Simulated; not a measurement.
# ZnCa2N2, r2SCAN: a self-consistent calculation at fixed positions

Program: an electronic-structure code (development build), plane waves with its own PAW datasets. The cell matches entry 1005002 of the Crystallography Open Database, at 1.016 times its volume per atom.

## Input

Lengths are in Å, energies in eV and positions fractional. Keys for the starting density, mixing and convergence are left out.

```yaml
crystal:
  lattice:
    - [0.0, 3.601984, 0.0]
    - [3.601984, 0.0, 0.0]
    - [1.800992, 1.800992, -6.361797]
  atoms:
    - { symbol: Zn, position: [0.0, 0.0, 0.0] }
    - { symbol: Ca, position: [0.336, 0.336, 0.328] }
    - { symbol: Ca, position: [0.664, 0.664, 0.672] }
    - { symbol: "N", position: [0.1455, 0.1455, 0.709] }
    - { symbol: "N", position: [0.8545, 0.8545, 0.291] }
kpoints:
  mp_grid: { grid: [5, 5, 3], shift: [0.5, 0.5, 0.0] }
magnetization:
  spin_polarized: false
scf:
  occupations: { method: fermi_dirac, width: 0.0232 }
  lower_state_search: "off"
hamiltonian:
  pseudopotentials: { kind: paw }
  xc: r2scan
basis:
  ecutwfc: 500
```

## Result

- Free energy: -7742.9546 eV per cell, -1548.5909 eV per atom (its zero depends on the PAW datasets)
- Energy extrapolated to zero smearing: -7742.9546 eV per cell
- Valence electrons: 42
- k-points at the start of the run: 24
- Spin: not polarised

Electrons near each atom are the smooth valence density's integral over a sphere (radii in Å: Zn 1.40, Ca 1.40, N 1.02). The spheres may overlap, only waves up to 11 Å⁻¹ are summed, and the values aren't ionic charges.

| Atom | Electrons |
|---|---|
| Zn 1 | 11.90 |
| Ca 2 | 8.55 |
| Ca 3 | 8.55 |
| N 4 | 4.82 |
| N 5 | 4.82 |

Long-wave Fourier components of the smooth valence density, as the integral over the cell of the density times exp(-iG·r), in electrons:

| h k l | d, Å | Re | Im |
|---|---|---|---|
| 0 0 1 | 6.362 | 0.39 | 0.00 |
| 0 1 0 | 3.466 | 7.44 | 0.00 |
| 0 1 1 | 3.466 | 7.44 | 0.00 |
| 1 0 0 | 3.466 | 7.44 | 0.00 |
| 1 0 1 | 3.466 | 7.44 | 0.00 |
| 0 0 2 | 3.181 | -4.67 | 0.00 |
| 0 1 2 | 2.745 | 12.5 | 0.00 |
| 0 1 -1 | 2.745 | 12.5 | 0.00 |
| 1 0 2 | 2.745 | 12.5 | 0.00 |
| 1 0 -1 | 2.745 | 12.5 | 0.00 |
| 1 1 1 | 2.547 | 23.1 | 0.00 |
| 1 -1 0 | 2.547 | 23.1 | 0.00 |
| 1 1 0 | 2.365 | 1.58 | 0.00 |
| 1 1 2 | 2.365 | 1.58 | 0.00 |

This state isn't known to be the ground state.
